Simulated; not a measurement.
# PrSi2Au2, r2SCAN: a self-consistent calculation at fixed positions

Program: an electronic-structure code (development build), plane waves with its own PAW datasets. The cell is strained, with displaced atoms. It was generated, and needn't be a real material.

## Input

Lengths are in Å, energies in eV and positions fractional. Keys for the starting density, mixing and convergence are left out.

```yaml
crystal:
  lattice:
    - [-0.039143, 4.2913, -0.035682]
    - [4.331448, -0.039143, -0.033861]
    - [2.186246, 2.168328, -5.014373]
  atoms:
    - { symbol: Pr, position: [0.028429, 0.014122, 0.961616] }
    - { symbol: Si, position: [0.383516, 0.352862, 0.224471] }
    - { symbol: Si, position: [0.605942, 0.643452, 0.769525] }
    - { symbol: Au, position: [0.705567, 0.190376, 0.514979] }
    - { symbol: Au, position: [0.208314, 0.731624, 0.519133] }
kpoints:
  mp_grid: { grid: [5, 5, 4], shift: [0.0, 0.0, 0.5] }
magnetization:
  spin_polarized: false
scf:
  occupations: { method: gaussian, width: 0.1535 }
  lower_state_search: standard
hamiltonian:
  pseudopotentials: { kind: paw }
  xc: r2scan
basis:
  ecutwfc: 500
```

## Result

- Free energy: -34554.7736 eV per cell, -6910.9547 eV per atom (its zero depends on the PAW datasets)
- Energy extrapolated to zero smearing: -34554.7050 eV per cell
- Valence electrons: 59
- k-points at the start of the run: 50
- Spin: not polarised

Electrons near each atom are the smooth valence density's integral over a sphere (radii in Å: Pr 1.40, Si 1.40, Au 1.40). The spheres may overlap, only waves up to 11 Å⁻¹ are summed, and the values aren't ionic charges.

| Atom | Electrons |
|---|---|
| Pr 1 | 10.42 |
| Si 2 | 3.58 |
| Si 3 | 4.01 |
| Au 4 | 18.22 |
| Au 5 | 18.14 |

Long-wave Fourier components of the smooth valence density, as its integral over the cell times exp(-iG·r), in electrons:

| h k l | d, Å | Re | Im |
|---|---|---|---|
| 0 0 1 | 4.979 | -21.6 | 5.64 |
| 0 1 1 | 3.995 | 0.20 | 0.52 |
| 1 0 1 | 3.965 | 5.38 | 0.43 |
| 0 1 0 | 3.948 | 8.82 | 0.17 |
| 1 0 0 | 3.916 | 4.31 | -1.56 |
| 1 -1 0 | 3.076 | -15.8 | -1.08 |
| 1 1 1 | 3.020 | -13.7 | -9.36 |
| 0 1 2 | 2.655 | 7.87 | 1.90 |
| 1 0 2 | 2.647 | 4.33 | 1.41 |
| 1 -1 1 | 2.618 | 24.6 | -1.01 |
| 1 -1 -1 | 2.616 | 24.8 | 1.25 |
| 0 1 -1 | 2.614 | 2.80 | -2.30 |
| 1 1 2 | 2.609 | 24.0 | 6.98 |
| 1 0 -1 | 2.604 | 4.54 | -1.83 |

This state isn't known to be the ground state.
